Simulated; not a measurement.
# K4O5CsZnFe2, a composed functional: a self-consistent calculation at fixed positions

Program: an electronic-structure code (development build), plane waves with its own PAW datasets. The cell is a crystal's, with a point defect. It was generated, and needn't be a real material.

## Input

Lengths are in Å, energies in eV and positions fractional. Keys for the starting density, mixing and convergence are left out.

```yaml
crystal:
  lattice:
    - [3.607649, 5.462086, -0.028629]
    - [3.36818, -5.313294, -0.035246]
    - [0.275068, 0.000455, -6.610129]
  atoms:
    - { symbol: K, position: [0.790246, 0.225148, 0.994969] }
    - { symbol: K, position: [0.214025, 0.774129, 0.999917] }
    - { symbol: O, position: [0.57228, 0.875545, 0.776238] }
    - { symbol: O, position: [0.157911, 0.449473, 0.230199] }
    - { symbol: O, position: [0.429402, 0.138971, 0.240085] }
    - { symbol: O, position: [0.856132, 0.557657, 0.766175] }
    - { symbol: Cs, position: [0.331394, 0.332631, 0.796075] }
    - { symbol: Zn, position: [0.6841, 0.692783, 0.197673] }
    - { symbol: Fe, position: [0.196314, 0.189427, 0.317582] }
    - { symbol: Fe, position: [0.812435, 0.80018, 0.675711] }
    - { symbol: O, position: [0.989246, 0.998776, 0.51541] }
    - { symbol: K, position: [0.249952, 0.751192, 0.500458] }
    - { symbol: K, position: [0.763023, 0.240828, 0.505667] }
kpoints:
  mp_grid: { grid: [3, 3, 3], shift: [0.5, 0.0, 0.0] }
magnetization:
  spin_polarized: false
scf:
  occupations: { method: gaussian, width: 0.0594 }
  lower_state_search: "off"
hamiltonian:
  pseudopotentials: { kind: paw }
  xc:
    exchange: { pbe: { weight: 1.0, kappa: 1.058, mu: 0.1482 } }
    correlation: pbesol
total_charge: -1
basis:
  ecutwfc: 420
```

## Result

- Free energy: -26729.6620 eV per cell, -2056.1278 eV per atom (its zero depends on the PAW datasets)
- Energy extrapolated to zero smearing: -26729.6329 eV per cell
- Valence electrons: 120
- k-points at the start of the run: 14
- Spin: not polarised

Electrons near each atom are the smooth valence density's integral over a sphere (radii in Å: K 1.40, O 0.95, Cs 1.40, Zn 1.40, Fe 1.40). The spheres may overlap, only waves up to 11 Å⁻¹ are summed, and the values aren't ionic charges.

| Atom | Electrons |
|---|---|
| K 1 | 7.96 |
| K 2 | 7.97 |
| O 3 | 5.58 |
| O 4 | 5.61 |
| O 5 | 5.63 |
| O 6 | 5.66 |
| Cs 7 | 6.75 |
| Zn 8 | 10.94 |
| Fe 9 | 16.71 |
| Fe 10 | 17.16 |
| O 11 | 5.76 |
| K 12 | 7.95 |
| K 13 | 7.96 |

Long-wave Fourier components of the smooth valence density, as its integral over the cell times exp(-iG·r), in electrons:

| h k l | d, Å | Re | Im |
|---|---|---|---|
| 0 0 1 | 6.607 | -10.2 | -3.10 |
| 1 0 0 | 5.966 | 8.91 | 4.03 |
| 0 1 0 | 5.734 | 8.21 | 4.84 |
| 1 -1 0 | 5.384 | 16.5 | 0.41 |
| 1 0 1 | 4.525 | -32.8 | 3.91 |
| 0 1 1 | 4.425 | -30.4 | 2.50 |
| 1 0 -1 | 4.337 | 14.4 | -1.85 |
| 0 1 -1 | 4.242 | 11.0 | 0.38 |
| 1 -1 -1 | 4.178 | -12.6 | 5.99 |
| 1 -1 1 | 4.170 | -11.0 | -4.87 |
| 1 1 0 | 3.481 | -16.7 | -2.13 |
| 0 0 2 | 3.304 | -17.0 | -4.39 |
| 2 -1 0 | 3.248 | 4.68 | 4.37 |
| 1 1 1 | 3.146 | -14.7 | 3.04 |

This state isn't known to be the ground state.
